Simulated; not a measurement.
# Y2Pb6Au4Sb8La4, a composed functional: a self-consistent calculation at fixed positions

Program: an electronic-structure code (development build), plane waves with its own PAW datasets. The cell is a stack of two films. It was generated, and needn't be a real material.

## Input

Lengths are in Å, energies in eV and positions fractional. Keys for the starting density, mixing and convergence are left out.

```yaml
crystal:
  lattice:
    - [4.701516, 0.00686, 0.065709]
    - [0.00686, 4.736459, -0.018485]
    - [0.430529, -0.121111, 31.408262]
  atoms:
    - { symbol: "Y", position: [0.37972, 0.206661, 0.12952] }
    - { symbol: "Y", position: [0.370158, 0.216663, 0.301706] }
    - { symbol: Pb, position: [0.870856, 0.200915, 0.04136] }
    - { symbol: Pb, position: [0.852031, 0.201487, 0.213138] }
    - { symbol: Pb, position: [0.880922, 0.699728, 0.125652] }
    - { symbol: Pb, position: [0.886254, 0.69568, 0.300782] }
    - { symbol: Pb, position: [0.384132, 0.703908, 0.042328] }
    - { symbol: Pb, position: [0.367277, 0.706473, 0.215745] }
    - { symbol: Au, position: [0.06014, 0.48835, 0.474906] }
    - { symbol: Au, position: [0.084802, 0.484057, 0.7914] }
    - { symbol: Au, position: [0.621, 0.985396, 0.47305] }
    - { symbol: Au, position: [0.595163, 0.981116, 0.789971] }
    - { symbol: Sb, position: [0.606082, 0.462196, 0.525781] }
    - { symbol: Sb, position: [0.598753, 0.48475, 0.84287] }
    - { symbol: Sb, position: [0.096831, 0.983097, 0.419836] }
    - { symbol: Sb, position: [0.096185, 0.967265, 0.740853] }
    - { symbol: La, position: [0.595126, 0.453336, 0.399723] }
    - { symbol: La, position: [0.591975, 0.480279, 0.715066] }
    - { symbol: La, position: [0.080763, 0.971878, 0.555265] }
    - { symbol: La, position: [0.086482, 0.977226, 0.866777] }
    - { symbol: Sb, position: [0.065401, 0.484953, 0.630823] }
    - { symbol: Sb, position: [0.086452, 0.469264, 0.946331] }
    - { symbol: Sb, position: [0.595568, 0.971554, 0.634381] }
    - { symbol: Sb, position: [0.582198, 0.998117, 0.95233] }
kpoints:
  mp_grid: { grid: [4, 4, 1], shift: [0.5, 0.5, 0.0] }
magnetization:
  spin_polarized: false
scf:
  occupations: { method: fermi_dirac }
  lower_state_search: "off"
hamiltonian:
  pseudopotentials: { kind: paw }
  xc: { exchange: r2scan, correlation: pbe }
basis:
  ecutwfc: 500
```

## Result

- Free energy: -208938.5510 eV per cell, -8705.7730 eV per atom (its zero depends on the PAW datasets)
- Energy extrapolated to zero smearing: -208938.3776 eV per cell
- Valence electrons: 346
- k-points at the start of the run: 8
- Spin: not polarised

Electrons near each atom are the smooth valence density's integral over a sphere (radii in Å: Y 1.40, Pb 1.40, Au 1.40, Sb 1.40, La 1.40). The spheres may overlap, only waves up to 11 Å⁻¹ are summed, and the values aren't ionic charges.

| Atom | Electrons |
|---|---|
| Y 1 | 8.71 |
| Y 2 | 8.71 |
| Pb 3 | 11.96 |
| Pb 4 | 12.00 |
| Pb 5 | 12.07 |
| Pb 6 | 12.07 |
| Pb 7 | 11.95 |
| Pb 8 | 12.00 |
| Au 9 | 17.90 |
| Au 10 | 17.91 |
| Au 11 | 17.89 |
| Au 12 | 17.90 |
| Sb 13 | 13.17 |
| Sb 14 | 13.15 |
| Sb 15 | 13.14 |
| Sb 16 | 13.16 |
| La 17 | 8.15 |
| La 18 | 8.11 |
| La 19 | 8.12 |
| La 20 | 8.12 |
| Sb 21 | 13.03 |
| Sb 22 | 12.96 |
| Sb 23 | 13.02 |
| Sb 24 | 12.95 |

Long-wave Fourier components of the smooth valence density, as its integral over the cell times exp(-iG·r), in electrons:

| h k l | d, Å | Re | Im |
|---|---|---|---|
| 0 0 1 | 31.398 | -11.6 | 24.7 |
| 0 0 2 | 15.699 | 4.52 | 12.1 |
| 0 0 3 | 10.466 | -42.7 | -25.4 |
| 0 0 4 | 7.850 | 39.7 | -0.70 |
| 0 0 5 | 6.280 | 14.1 | -21.6 |
| 0 0 6 | 5.233 | 4.07 | 56.4 |
| 0 1 0 | 4.736 | -2.47 | 3.93 |
| 1 0 0 | 4.700 | 9.21 | 13.6 |
| 0 1 -1 | 4.689 | -2.84 | -0.22 |
| 0 1 1 | 4.678 | 1.69 | 1.21 |
| 1 0 1 | 4.667 | -3.84 | -6.90 |
| 1 0 -1 | 4.630 | -6.08 | -2.01 |
| 0 1 -2 | 4.544 | -5.42 | -6.66 |
| 1 0 2 | 4.537 | 1.18 | 6.22 |

This state isn't known to be the ground state.
